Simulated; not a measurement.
# Yb4Ni4Sn4, PBE: a self-consistent calculation at fixed positions

Program: an electronic-structure code (development build), plane waves with its own PAW datasets. The cell is strained, with displaced atoms. It was generated, and needn't be a real material.

## Input

Lengths are in Å, energies in eV and positions fractional. Keys for the starting density, mixing and convergence are left out.

```yaml
crystal:
  lattice:
    - [7.282058, -0.095249, 0.024959]
    - [-0.060294, 4.368122, 0.079834]
    - [0.0273, 0.137947, 7.74967]
  atoms:
    - { symbol: Yb, position: [0.017953, 0.237963, 0.702742] }
    - { symbol: Yb, position: [0.51609, 0.763321, 0.201605] }
    - { symbol: Yb, position: [0.509763, 0.239687, 0.776367] }
    - { symbol: Yb, position: [0.00144, 0.761948, 0.291004] }
    - { symbol: Ni, position: [0.214132, 0.232107, 0.048761] }
    - { symbol: Ni, position: [0.291369, 0.709111, 0.597074] }
    - { symbol: Ni, position: [0.685954, 0.207804, 0.426634] }
    - { symbol: Ni, position: [0.786345, 0.718424, 0.887875] }
    - { symbol: Sn, position: [0.316521, 0.255438, 0.419304] }
    - { symbol: Sn, position: [0.218328, 0.723226, 0.913727] }
    - { symbol: Sn, position: [0.837424, 0.270688, 0.108488] }
    - { symbol: Sn, position: [0.711211, 0.746986, 0.578265] }
kpoints:
  mp_grid: { grid: [3, 4, 3], shift: [0.5, 0.0, 0.0] }
magnetization:
  spin_polarized: false
scf:
  occupations: { method: fermi_dirac }
  lower_state_search: "off"
hamiltonian:
  pseudopotentials: { kind: paw }
  xc: pbe
basis:
  ecutwfc: 420
```

## Result

- Free energy: -102640.9714 eV per cell, -8553.4143 eV per atom (its zero depends on the PAW datasets)
- Energy extrapolated to zero smearing: -102640.6615 eV per cell
- Valence electrons: 224
- k-points at the start of the run: 19
- Spin: not polarised

Electrons near each atom are the smooth valence density's integral over a sphere (radii in Å: Yb 1.40, Ni 1.38, Sn 1.40). The spheres may overlap, only waves up to 11 Å⁻¹ are summed, and the values aren't ionic charges.

| Atom | Electrons |
|---|---|
| Yb 1 | 22.07 |
| Yb 2 | 22.04 |
| Yb 3 | 22.09 |
| Yb 4 | 22.09 |
| Ni 5 | 17.72 |
| Ni 6 | 17.69 |
| Ni 7 | 17.78 |
| Ni 8 | 17.56 |
| Sn 9 | 12.48 |
| Sn 10 | 12.58 |
| Sn 11 | 12.44 |
| Sn 12 | 12.61 |

Long-wave Fourier components of the smooth valence density, as its integral over the cell times exp(-iG·r), in electrons:

| h k l | d, Å | Re | Im |
|---|---|---|---|
| 0 0 1 | 7.746 | -3.42 | 7.01 |
| 1 0 0 | 7.280 | -2.48 | -0.80 |
| 1 0 1 | 5.325 | 12.8 | -5.74 |
| 1 0 -1 | 5.285 | 2.65 | -3.70 |
| 0 1 0 | 4.365 | 0.94 | -0.33 |
| 0 0 2 | 3.873 | -18.3 | -2.56 |
| 0 1 1 | 3.863 | 19.1 | -4.82 |
| 1 -1 0 | 3.789 | 3.29 | 2.90 |
| 0 1 -1 | 3.745 | -25.1 | 8.53 |
| 1 1 0 | 3.700 | -6.41 | 4.10 |
| 2 0 0 | 3.640 | -6.01 | -6.15 |
| 1 -1 -1 | 3.441 | 16.2 | -5.05 |
| 1 0 2 | 3.430 | -18.0 | -9.70 |
| 1 0 -2 | 3.408 | 14.6 | -7.96 |

This state isn't known to be the ground state.
